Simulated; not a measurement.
# Tm2Eu4, PBE: a self-consistent calculation at fixed positions

Program: an electronic-structure code (development build), plane waves with its own PAW datasets. The cell is a known structure type with other elements put in, then strained and with its atoms displaced. It was generated, and needn't be a real material.

## Input

Lengths are in Å, energies in eV and positions fractional. Keys for the starting density, mixing and convergence are left out.

```yaml
crystal:
  lattice:
    - [0.226262, 4.613003, 4.63596]
    - [4.591946, 0.003196, 4.859026]
    - [4.387102, 4.631224, 0.208041]
  atoms:
    - { symbol: Tm, position: [0.022442, 0.976997, 0.990749] }
    - { symbol: Tm, position: [0.261478, 0.239645, 0.244467] }
    - { symbol: Eu, position: [0.616093, 0.635145, 0.598426] }
    - { symbol: Eu, position: [0.134085, 0.608792, 0.645156] }
    - { symbol: Eu, position: [0.612154, 0.654326, 0.119775] }
    - { symbol: Eu, position: [0.61807, 0.141733, 0.628308] }
kpoints:
  mp_grid: { grid: [4, 4, 4], shift: [0.5, 0.0, 0.0] }
magnetization:
  spin_polarized: false
scf:
  occupations: { method: fermi_dirac }
  lower_state_search: "off"
hamiltonian:
  pseudopotentials: { kind: paw }
  xc: pbe
basis:
  ecutwfc: 420
```

## Result

- Free energy: -60861.8016 eV per cell, -10143.6336 eV per atom (its zero depends on the PAW datasets)
- Energy extrapolated to zero smearing: -60860.0715 eV per cell
- Valence electrons: 114
- k-points at the start of the run: 32
- Spin: not polarised

Electrons near each atom are the smooth valence density's integral over a sphere (radii in Å: Tm 1.40, Eu 1.40). The spheres may overlap, only waves up to 11 Å⁻¹ are summed, and the values aren't ionic charges.

| Atom | Electrons |
|---|---|
| Tm 1 | 20.81 |
| Tm 2 | 20.82 |
| Eu 3 | 14.94 |
| Eu 4 | 14.98 |
| Eu 5 | 14.98 |
| Eu 6 | 14.94 |

Long-wave Fourier components of the smooth valence density, as its integral over the cell times exp(-iG·r), in electrons:

| h k l | d, Å | Re | Im |
|---|---|---|---|
| 1 1 1 | 5.413 | -4.21 | 5.41 |
| 0 1 0 | 5.407 | 1.99 | 2.82 |
| 0 0 1 | 5.084 | 1.50 | 0.58 |
| 1 0 0 | 5.057 | -3.35 | -5.56 |
| 1 1 0 | 4.627 | -1.21 | 0.23 |
| 1 0 1 | 4.620 | 4.05 | -0.81 |
| 0 1 1 | 4.362 | 4.20 | 1.73 |
| 1 2 1 | 3.337 | 32.9 | 3.43 |
| 0 1 -1 | 3.275 | 32.8 | 4.97 |
| 2 1 1 | 3.264 | 33.4 | -3.13 |
| 1 1 2 | 3.180 | 32.8 | -3.03 |
| 1 -1 0 | 3.164 | 31.6 | -2.86 |
| 1 0 -1 | 3.033 | 31.5 | -6.35 |
| 1 2 0 | 2.855 | 31.2 | 25.8 |

This state isn't known to be the ground state.
